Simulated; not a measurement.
# YBaFe2O5, a composed functional +U: a self-consistent calculation at fixed positions

Program: an electronic-structure code (development build), plane waves with its own PAW datasets. The cell is a slab in vacuum. It was generated, and needn't be a real material.

## Input

Lengths are in Å, energies in eV and positions fractional. Keys for the starting density, mixing and convergence are left out.

```yaml
crystal:
  lattice:
    - [4.092414, 0.0, 0.0]
    - [-0.009122, -3.938087, 0.0]
    - [0.0, 0.0, 18.247068]
  atoms:
    - { symbol: "Y", position: [0.874716, 0.981735, 0.262227] }
    - { symbol: Ba, position: [0.995742, 0.040864, 0.056804] }
    - { symbol: Fe, position: [0.421463, 0.512485, 0.158792], spin: 4.0 }
    - { symbol: Fe, position: [0.397973, 0.527671, 0.359554], spin: 4.0 }
    - { symbol: O, position: [0.470265, 0.519739, 0.05126] }
    - { symbol: O, position: [0.893219, 0.504481, 0.188388] }
    - { symbol: O, position: [0.877967, 0.482642, 0.324925] }
    - { symbol: O, position: [0.476859, 0.035522, 0.17482] }
    - { symbol: O, position: [0.414254, 0.968515, 0.333482] }
kpoints:
  mp_grid: { grid: [5, 5, 1], shift: [0.0, 0.0, 0.0] }
magnetization:
  spin_polarized: true
scf:
  occupations: { method: fermi_dirac }
hamiltonian:
  pseudopotentials: { kind: paw }
  xc: { exchange: slater, correlation: pbe }
  hubbard:
    projectors: all-electron-ortho-atomic
    sites: [{ species: Fe, l: d, u_eff: 5.17 }]
basis:
  ecutwfc: 420
```

## Result

- Free energy: -20937.7373 eV per cell, -2326.4153 eV per atom (its zero depends on the PAW datasets)
- Energy extrapolated to zero smearing: -20937.7170 eV per cell
- Valence electrons: 83
- k-points at the start of the run: 13
- Spin: collinear
- Total spin moment of the cell: about 8.7 μB

Electrons near each atom are the smooth valence density's integral over a sphere (radii in Å: Y 1.40, Ba 1.40, Fe 1.40, O 0.95). The spheres may overlap, only waves up to 11 Å⁻¹ are summed, and the values aren't ionic charges. The spin moments are the program's own, from other spheres that don't overlap.

| Atom | Electrons | Spin moment, μB |
|---|---|---|
| Y 1 | 9.03 | 0.01 |
| Ba 2 | 7.35 | 0.00 |
| Fe 3 | 15.69 | 3.70 |
| Fe 4 | 15.53 | 3.13 |
| O 5 | 5.52 | 0.17 |
| O 6 | 5.59 | 0.19 |
| O 7 | 5.60 | 0.06 |
| O 8 | 5.63 | 0.19 |
| O 9 | 5.64 | 0.06 |

Long-wave Fourier components of the smooth valence density, as the integral over the cell of the density times exp(-iG·r), in electrons:

| h k l | d, Å | Re | Im |
|---|---|---|---|
| 0 0 1 | 18.247 | 11.6 | -62.8 |
| 0 0 2 | 9.123 | -21.8 | -5.69 |
| 0 0 3 | 6.082 | 7.85 | -7.70 |
| 0 0 4 | 4.562 | -17.6 | -8.02 |
| 1 0 0 | 4.092 | -18.4 | -6.16 |
| 1 0 1 | 3.993 | -3.41 | 14.5 |
| 1 0 -1 | 3.993 | 2.76 | -12.6 |
| 0 1 0 | 3.938 | -18.8 | 2.82 |
| 0 1 1 | 3.849 | 2.85 | 11.6 |
| 0 1 -1 | 3.849 | -2.24 | -16.1 |
| 1 0 2 | 3.734 | 3.29 | -2.84 |
| 1 0 -2 | 3.734 | -0.26 | -5.12 |
| 0 0 5 | 3.649 | 5.49 | 21.2 |
| 0 1 2 | 3.616 | -1.30 | -1.52 |

This state isn't known to be the ground state.
